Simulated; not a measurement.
# Cr6Ge2Se2, HSE06: a self-consistent calculation at fixed positions

Program: an electronic-structure code (development build), plane waves with its own PAW datasets. The cell is a known structure type with other elements put in, at an estimated volume. It was generated, and needn't be a real material.

## Input

Lengths are in Å, energies in eV and positions fractional. Keys for the starting density, mixing and convergence are left out.

```yaml
crystal:
  lattice:
    - [5.898314, 0.0, 0.0]
    - [0.0, 5.898314, 0.0]
    - [0.0, 0.0, 4.402612]
  atoms:
    - { symbol: Cr, position: [0.2041, 0.7041, 0.0655] }
    - { symbol: Cr, position: [0.7041, 0.7959, 0.9345] }
    - { symbol: Cr, position: [0.7959, 0.2959, 0.0655] }
    - { symbol: Cr, position: [0.2959, 0.2041, 0.9345] }
    - { symbol: Ge, position: [0.0, 0.5, 0.548] }
    - { symbol: Ge, position: [0.5, 0.0, 0.452] }
    - { symbol: Cr, position: [0.0, 0.0, 0.5] }
    - { symbol: Cr, position: [0.5, 0.5, 0.5] }
    - { symbol: Se, position: [0.0, 0.0, 0.0] }
    - { symbol: Se, position: [0.5, 0.5, 0.0] }
kpoints:
  mp_grid: { grid: [2, 2, 3], shift: [0, 0, 0] }
magnetization:
  spin_polarized: false
scf:
  occupations: { method: cold, width: 0.0201 }
hamiltonian:
  pseudopotentials: { kind: paw }
  xc: hse06
basis:
  ecutwfc: 420
```

## Result

The hybrid ran on the mesh above. Its free energy and density were then corrected to a 3×3×4 mesh, by adding the change that a PBE run showed between the two meshes.

- Free energy: -39776.8676 eV per cell, -3977.6868 eV per atom (its zero depends on the PAW datasets)
- Valence electrons: 144
- k-points at the start of the run: 6
- Spin: not polarised

Electrons near each atom are the smooth valence density's integral over a sphere (radii in Å: Cr 1.40, Ge 1.40, Se 1.40). The spheres may overlap, only waves up to 11 Å⁻¹ are summed, and the values aren't ionic charges.

| Atom | Electrons |
|---|---|
| Cr 1 | 13.86 |
| Cr 2 | 13.86 |
| Cr 3 | 13.86 |
| Cr 4 | 13.86 |
| Ge 5 | 12.76 |
| Ge 6 | 12.76 |
| Cr 7 | 13.62 |
| Cr 8 | 13.62 |
| Se 9 | 16.59 |
| Se 10 | 16.59 |

Long-wave Fourier components of the smooth valence density, as its integral over the cell times exp(-iG·r), in electrons:

| h k l | d, Å | Re | Im |
|---|---|---|---|
| 0 0 1 | 4.403 | 23.2 | 0.00 |
| 1 1 0 | 4.171 | 21.9 | 0.00 |
| 1 -1 0 | 4.171 | 21.9 | 0.00 |
| 0 1 1 | 3.528 | 0.00 | -1.42 |
| 0 1 -1 | 3.528 | 0.00 | 1.42 |
| 1 0 1 | 3.528 | 0.00 | 1.42 |
| 1 0 -1 | 3.528 | 0.00 | -1.42 |
| 1 1 1 | 3.028 | 18.7 | -14.0 |
| 1 1 -1 | 3.028 | 18.7 | 14.0 |
| 1 -1 1 | 3.028 | 18.7 | 14.0 |
| 1 -1 -1 | 3.028 | 18.7 | -14.0 |
| 0 2 0 | 2.949 | 27.9 | 0.00 |
| 2 0 0 | 2.949 | 27.9 | 0.00 |
| 1 2 0 | 2.638 | -17.9 | 0.00 |

This state isn't known to be the ground state.
